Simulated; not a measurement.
# SnPr3, a composed functional: a self-consistent calculation at fixed positions

Program: an electronic-structure code (development build), plane waves with its own PAW datasets. The cell matches entry 1538089 of the Crystallography Open Database, at 0.997 times its volume per atom.

## Input

Lengths are in Å, energies in eV and positions fractional. Keys for the starting density, mixing and convergence are left out.

```yaml
crystal:
  lattice:
    - [4.98550015, 0.0, 0.0]
    - [0.0, 4.98550015, 0.0]
    - [0.0, 0.0, 4.98550015]
  atoms:
    - { symbol: Sn, position: [0.0, 0.0, 0.0] }
    - { symbol: Pr, position: [0.0, 0.5, 0.5] }
    - { symbol: Pr, position: [0.5, 0.0, 0.5] }
    - { symbol: Pr, position: [0.5, 0.5, 0.0] }
kpoints:
  mp_grid: { grid: [4, 4, 4], shift: [0.5, 0.5, 0.5] }
magnetization:
  spin_polarized: false
scf:
  occupations: { method: fermi_dirac }
  lower_state_search: "off"
hamiltonian:
  pseudopotentials: { kind: paw }
  xc: { exchange: { rpbe: 0.51, pbe: 0.49 }, correlation: vwn5 }
basis:
  ecutwfc: 420
```

## Result

- Free energy: -27108.9113 eV per cell, -6777.2278 eV per atom (its zero depends on the PAW datasets)
- Energy extrapolated to zero smearing: -27108.3933 eV per cell
- Valence electrons: 53
- k-points at the start of the run: 4
- Spin: not polarised

Electrons near each atom are the smooth valence density's integral over a sphere (radii in Å: Sn 1.40, Pr 1.40). The spheres may overlap, only waves up to 11 Å⁻¹ are summed, and the values aren't ionic charges.

| Atom | Electrons |
|---|---|
| Sn 1 | 12.32 |
| Pr 2 | 10.54 |
| Pr 3 | 10.54 |
| Pr 4 | 10.54 |

Long-wave Fourier components of the smooth valence density, as its integral over the cell times exp(-iG·r), in electrons:

| h k l | d, Å | Re | Im |
|---|---|---|---|
| 0 0 1 | 4.986 | 2.00 | 0.00 |
| 0 1 0 | 4.986 | 2.00 | 0.00 |
| 1 0 0 | 4.986 | 2.00 | 0.00 |
| 0 1 1 | 3.525 | 2.54 | 0.00 |
| 0 1 -1 | 3.525 | 2.54 | 0.00 |
| 1 0 1 | 3.525 | 2.54 | 0.00 |
| 1 0 -1 | 3.525 | 2.54 | 0.00 |
| 1 1 0 | 3.525 | 2.54 | 0.00 |
| 1 -1 0 | 3.525 | 2.54 | 0.00 |
| 1 1 1 | 2.878 | 23.7 | 0.00 |
| 1 1 -1 | 2.878 | 23.7 | 0.00 |
| 1 -1 1 | 2.878 | 23.7 | 0.00 |
| 1 -1 -1 | 2.878 | 23.7 | 0.00 |
| 0 0 2 | 2.493 | 19.2 | 0.00 |

This state isn't known to be the ground state.
